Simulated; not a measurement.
# B4Ba4, r2SCAN with spin-orbit coupling: a self-consistent calculation at fixed positions

Program: an electronic-structure code (development build), plane waves with its own PAW datasets. The cell is a known structure type with other elements put in, at an estimated volume. It was generated, and needn't be a real material.

## Input

Lengths are in Å, energies in eV and positions fractional. Keys for the starting density, mixing and convergence are left out.

```yaml
crystal:
  lattice:
    - [7.706201, 0.0, 0.0]
    - [0.0, 4.178247, 0.0]
    - [0.0, 0.0, 5.851537]
  atoms:
    - { symbol: B, position: [0.0032, 0.25, 0.611] }
    - { symbol: B, position: [0.4968, 0.75, 0.111] }
    - { symbol: B, position: [0.5032, 0.25, 0.889] }
    - { symbol: B, position: [0.9968, 0.75, 0.389] }
    - { symbol: Ba, position: [0.178, 0.25, 0.125] }
    - { symbol: Ba, position: [0.322, 0.75, 0.625] }
    - { symbol: Ba, position: [0.678, 0.25, 0.375] }
    - { symbol: Ba, position: [0.822, 0.75, 0.875] }
kpoints:
  mp_grid: { grid: [3, 4, 3], shift: [0.0, 0.5, 0.5] }
magnetization:
  noncollinear: true
  spin_orbit: true
scf:
  occupations: { method: fermi_dirac, width: 0.0526 }
hamiltonian:
  pseudopotentials: { kind: paw_fr }
  xc: r2scan
basis:
  ecutwfc: 500
```

## Result

- Free energy: -24423.5785 eV per cell, -3052.9473 eV per atom (its zero depends on the PAW datasets)
- Energy extrapolated to zero smearing: -24423.5316 eV per cell
- Valence electrons: 52
- k-points at the start of the run: 8
- Spin: spinor wavefunctions, with every site's spin moment under 0.01 μB

Electrons near each atom are the smooth valence density's integral over a sphere (radii in Å: B 1.15, Ba 1.40). The spheres may overlap, only waves up to 11 Å⁻¹ are summed, and the values aren't ionic charges.

| Atom | Electrons |
|---|---|
| B 1 | 2.33 |
| B 2 | 2.33 |
| B 3 | 2.33 |
| B 4 | 2.33 |
| Ba 5 | 7.46 |
| Ba 6 | 7.46 |
| Ba 7 | 7.46 |
| Ba 8 | 7.46 |

Long-wave Fourier components of the smooth valence density, as its integral over the cell times exp(-iG·r), in electrons:

| h k l | d, Å | Re | Im |
|---|---|---|---|
| 1 0 1 | 4.660 | 0.54 | 0.00 |
| 1 0 -1 | 4.660 | 0.54 | 0.00 |
| 2 0 0 | 3.853 | -4.56 | 0.00 |
| 0 1 1 | 3.400 | -7.25 | 0.00 |
| 0 1 -1 | 3.400 | 7.25 | 0.00 |
| 2 0 1 | 3.218 | -8.67 | 0.00 |
| 2 0 -1 | 3.218 | 8.67 | 0.00 |
| 1 1 1 | 3.111 | -9.35 | 0.00 |
| 1 1 -1 | 3.111 | -9.35 | 0.00 |
| 1 -1 1 | 3.111 | 9.35 | 0.00 |
| 1 -1 -1 | 3.111 | 9.35 | 0.00 |
| 0 0 2 | 2.926 | 0.37 | 0.00 |
| 2 1 0 | 2.833 | -9.85 | 0.00 |
| 2 -1 0 | 2.833 | 9.85 | 0.00 |

A later search on this cell and these settings reached a state 53 meV per atom lower, so the state above isn't the ground state.
